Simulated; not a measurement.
# Bi4F12, r2SCAN: a self-consistent calculation at fixed positions

Program: an electronic-structure code (development build), plane waves with its own PAW datasets. The cell matches entry 5910056 of the Crystallography Open Database, at 0.988 times its volume per atom.

## Input

Lengths are in Å, energies in eV and positions fractional. Keys for the starting density, mixing and convergence are left out.

```yaml
crystal:
  lattice:
    - [5.82563172, 0.0, 0.0]
    - [0.0, 5.82563172, 0.0]
    - [0.0, 0.0, 5.82563172]
  atoms:
    - { symbol: Bi, position: [0.737, 0.737, 0.737] }
    - { symbol: Bi, position: [0.737, 0.263, 0.263] }
    - { symbol: Bi, position: [0.263, 0.263, 0.737] }
    - { symbol: Bi, position: [0.263, 0.737, 0.263] }
    - { symbol: F, position: [0.25, 0.25, 0.25] }
    - { symbol: F, position: [0.25, 0.75, 0.75] }
    - { symbol: F, position: [0.75, 0.75, 0.25] }
    - { symbol: F, position: [0.75, 0.25, 0.75] }
    - { symbol: F, position: [0.0, 0.0, 0.0] }
    - { symbol: F, position: [0.5, 0.5, 0.5] }
    - { symbol: F, position: [0.0, 0.5, 0.5] }
    - { symbol: F, position: [0.5, 0.0, 0.5] }
    - { symbol: F, position: [0.5, 0.5, 0.0] }
    - { symbol: F, position: [0.5, 0.0, 0.0] }
    - { symbol: F, position: [0.0, 0.5, 0.0] }
    - { symbol: F, position: [0.0, 0.0, 0.5] }
kpoints:
  mp_grid: { grid: [3, 3, 3], shift: [0.5, 0.5, 0.5] }
magnetization:
  spin_polarized: false
scf:
  occupations: { method: fermi_dirac, width: 0.0135 }
  lower_state_search: "off"
hamiltonian:
  pseudopotentials: { kind: paw }
  xc: r2scan
basis:
  ecutwfc: 500
```

## Result

- Free energy: -59363.9275 eV per cell, -3710.2455 eV per atom (its zero depends on the PAW datasets)
- Energy extrapolated to zero smearing: -59363.9275 eV per cell
- Valence electrons: 144
- k-points at the start of the run: 4
- Spin: not polarised

Electrons near each atom are the smooth valence density's integral over a sphere (radii in Å: Bi 1.40, F 0.96). The spheres may overlap, only waves up to 11 Å⁻¹ are summed, and the values aren't ionic charges.

| Atom | Electrons |
|---|---|
| Bi 1 | 12.23 |
| Bi 2 | 12.23 |
| Bi 3 | 12.23 |
| Bi 4 | 12.23 |
| F 5 | 6.70 |
| F 6 | 6.70 |
| F 7 | 6.70 |
| F 8 | 6.70 |
| F 9 | 6.68 |
| F 10 | 6.77 |
| F 11 | 6.73 |
| F 12 | 6.73 |
| F 13 | 6.73 |
| F 14 | 6.70 |
| F 15 | 6.70 |
| F 16 | 6.70 |

Long-wave Fourier components of the smooth valence density, as the integral over the cell of the density times exp(-iG·r), in electrons:

| h k l | d, Å | Re | Im |
|---|---|---|---|
| 0 0 1 | 5.826 | -3.76 | 0.00 |
| 0 1 0 | 5.826 | -3.76 | 0.00 |
| 1 0 0 | 5.826 | -3.76 | 0.00 |
| 0 1 1 | 4.119 | 0.26 | 0.00 |
| 0 1 -1 | 4.119 | 0.26 | 0.00 |
| 1 0 1 | 4.119 | 0.26 | 0.00 |
| 1 0 -1 | 4.119 | 0.26 | 0.00 |
| 1 1 0 | 4.119 | 0.26 | 0.00 |
| 1 -1 0 | 4.119 | 0.26 | 0.00 |
| 1 1 1 | 3.363 | -0.02 | -10.6 |
| 1 1 -1 | 3.363 | -0.02 | 10.6 |
| 1 -1 1 | 3.363 | -0.02 | 10.6 |
| 1 -1 -1 | 3.363 | -0.02 | -10.6 |
| 0 0 2 | 2.913 | -8.32 | 0.00 |

This state isn't known to be the ground state.
